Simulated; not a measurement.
# As4Pa2, r2SCAN: a self-consistent calculation at fixed positions

Program: an electronic-structure code (development build), plane waves with its own PAW datasets. The cell is strained, with displaced atoms. It was generated, and needn't be a real material.

## Input

Lengths are in Å, energies in eV and positions fractional. Keys for the starting density, mixing and convergence are left out.

```yaml
crystal:
  lattice:
    - [4.098413, -0.032403, 0.061598]
    - [-0.032403, 4.073881, 0.038921]
    - [0.126161, 0.079715, 8.025982]
  atoms:
    - { symbol: As, position: [0.958896, 0.510792, 0.342165] }
    - { symbol: As, position: [0.519003, 0.001849, 0.655916] }
    - { symbol: As, position: [0.020666, 0.019796, 0.999412] }
    - { symbol: As, position: [0.492473, 0.513945, 0.007338] }
    - { symbol: Pa, position: [0.033246, 0.559028, 0.719438] }
    - { symbol: Pa, position: [0.533988, 0.984762, 0.233889] }
kpoints:
  mp_grid: { grid: [5, 5, 3], shift: [0.0, 0.5, 0.0] }
magnetization:
  spin_polarized: false
scf:
  occupations: { method: fermi_dirac }
  lower_state_search: "off"
hamiltonian:
  pseudopotentials: { kind: paw }
  xc: r2scan
basis:
  ecutwfc: 500
```

## Result

- Free energy: -46778.4609 eV per cell, -7796.4102 eV per atom (its zero depends on the PAW datasets)
- Energy extrapolated to zero smearing: -46778.4010 eV per cell
- Valence electrons: 86
- k-points at the start of the run: 38
- Spin: not polarised

Electrons near each atom are the smooth valence density's integral over a sphere (radii in Å: As 1.40, Pa 1.40). The spheres may overlap, only waves up to 11 Å⁻¹ are summed, and the values aren't ionic charges.

| Atom | Electrons |
|---|---|
| As 1 | 14.23 |
| As 2 | 14.27 |
| As 3 | 14.28 |
| As 4 | 14.30 |
| Pa 5 | 9.66 |
| Pa 6 | 9.80 |

Long-wave Fourier components of the smooth valence density, as its integral over the cell times exp(-iG·r), in electrons:

| h k l | d, Å | Re | Im |
|---|---|---|---|
| 0 0 1 | 8.022 | 11.6 | -0.86 |
| 1 0 0 | 4.096 | -0.44 | 2.46 |
| 0 1 0 | 4.073 | 0.50 | 3.59 |
| 0 0 2 | 4.011 | 0.83 | -5.23 |
| 1 0 1 | 3.695 | 2.34 | -9.75 |
| 0 1 1 | 3.661 | 0.78 | 6.37 |
| 1 0 -1 | 3.603 | -5.50 | 2.05 |
| 0 1 -1 | 3.603 | 2.44 | -8.73 |
| 1 -1 0 | 2.912 | -7.97 | -0.19 |
| 1 0 2 | 2.911 | -1.33 | 15.0 |
| 0 1 2 | 2.887 | -0.19 | -19.2 |
| 1 1 0 | 2.865 | -7.74 | -0.62 |
| 0 1 -2 | 2.830 | -0.28 | 14.0 |
| 1 0 -2 | 2.823 | 1.41 | -21.1 |

This state isn't known to be the ground state.
